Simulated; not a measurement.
# I2N2Zr2, PBE with spin-orbit coupling: a self-consistent calculation at fixed positions

Program: an electronic-structure code (development build), plane waves with its own PAW datasets. The cell is a known structure type with other elements put in, at an estimated volume. It was generated, and needn't be a real material.

## Input

Lengths are in Å, energies in eV and positions fractional. Keys for the starting density, mixing and convergence are left out.

```yaml
crystal:
  lattice:
    - [1.994853, 3.455185, 0.0]
    - [-1.994853, 3.455185, 0.0]
    - [0.0, -2.303457, 10.211463]
  atoms:
    - { symbol: I, position: [0.3868, 0.3868, 0.1604] }
    - { symbol: I, position: [0.6132, 0.6132, 0.8396] }
    - { symbol: "N", position: [0.2039, 0.2039, 0.6117] }
    - { symbol: "N", position: [0.7961, 0.7961, 0.3883] }
    - { symbol: Zr, position: [0.1194, 0.1194, 0.3582] }
    - { symbol: Zr, position: [0.8806, 0.8806, 0.6418] }
kpoints:
  mp_grid: { grid: [5, 5, 2], shift: [0.0, 0.0, 0.0] }
magnetization:
  noncollinear: true
  spin_orbit: true
scf:
  occupations: { method: fermi_dirac }
hamiltonian:
  pseudopotentials: { kind: paw_fr }
  xc: pbe
basis:
  ecutwfc: 420
```

## Result

- Free energy: -24175.5309 eV per cell, -4029.2552 eV per atom (its zero depends on the PAW datasets)
- Energy extrapolated to zero smearing: -24175.5301 eV per cell
- Valence electrons: 68
- k-points at the start of the run: 18
- Spin: spinor wavefunctions, with every site's spin moment under 0.01 μB

Electrons near each atom are the smooth valence density's integral over a sphere (radii in Å: I 1.40, N 1.02, Zr 1.40). The spheres may overlap, only waves up to 11 Å⁻¹ are summed, and the values aren't ionic charges.

| Atom | Electrons |
|---|---|
| I 1 | 15.16 |
| I 2 | 15.16 |
| N 3 | 4.72 |
| N 4 | 4.72 |
| Zr 5 | 9.80 |
| Zr 6 | 9.80 |

Long-wave Fourier components of the smooth valence density, as its integral over the cell times exp(-iG·r), in electrons:

| h k l | d, Å | Re | Im |
|---|---|---|---|
| 0 0 1 | 10.211 | -4.14 | 0.00 |
| 0 0 2 | 5.106 | -14.2 | 0.00 |
| 1 0 0 | 3.433 | -5.02 | 0.00 |
| 0 1 0 | 3.433 | -5.02 | 0.00 |
| 1 1 -1 | 3.433 | -5.02 | 0.00 |
| 0 0 3 | 3.404 | -6.51 | 0.00 |
| 1 0 -1 | 3.370 | -2.19 | 0.00 |
| 0 1 -1 | 3.370 | -2.19 | 0.00 |
| 1 1 0 | 3.370 | -2.19 | 0.00 |
| 1 0 1 | 3.150 | -29.4 | 0.00 |
| 0 1 1 | 3.150 | -29.4 | 0.00 |
| 1 1 -2 | 3.150 | -29.4 | 0.00 |
| 1 0 -2 | 3.010 | 16.0 | 0.00 |
| 0 1 -2 | 3.010 | 16.0 | 0.00 |

This state isn't known to be the ground state.
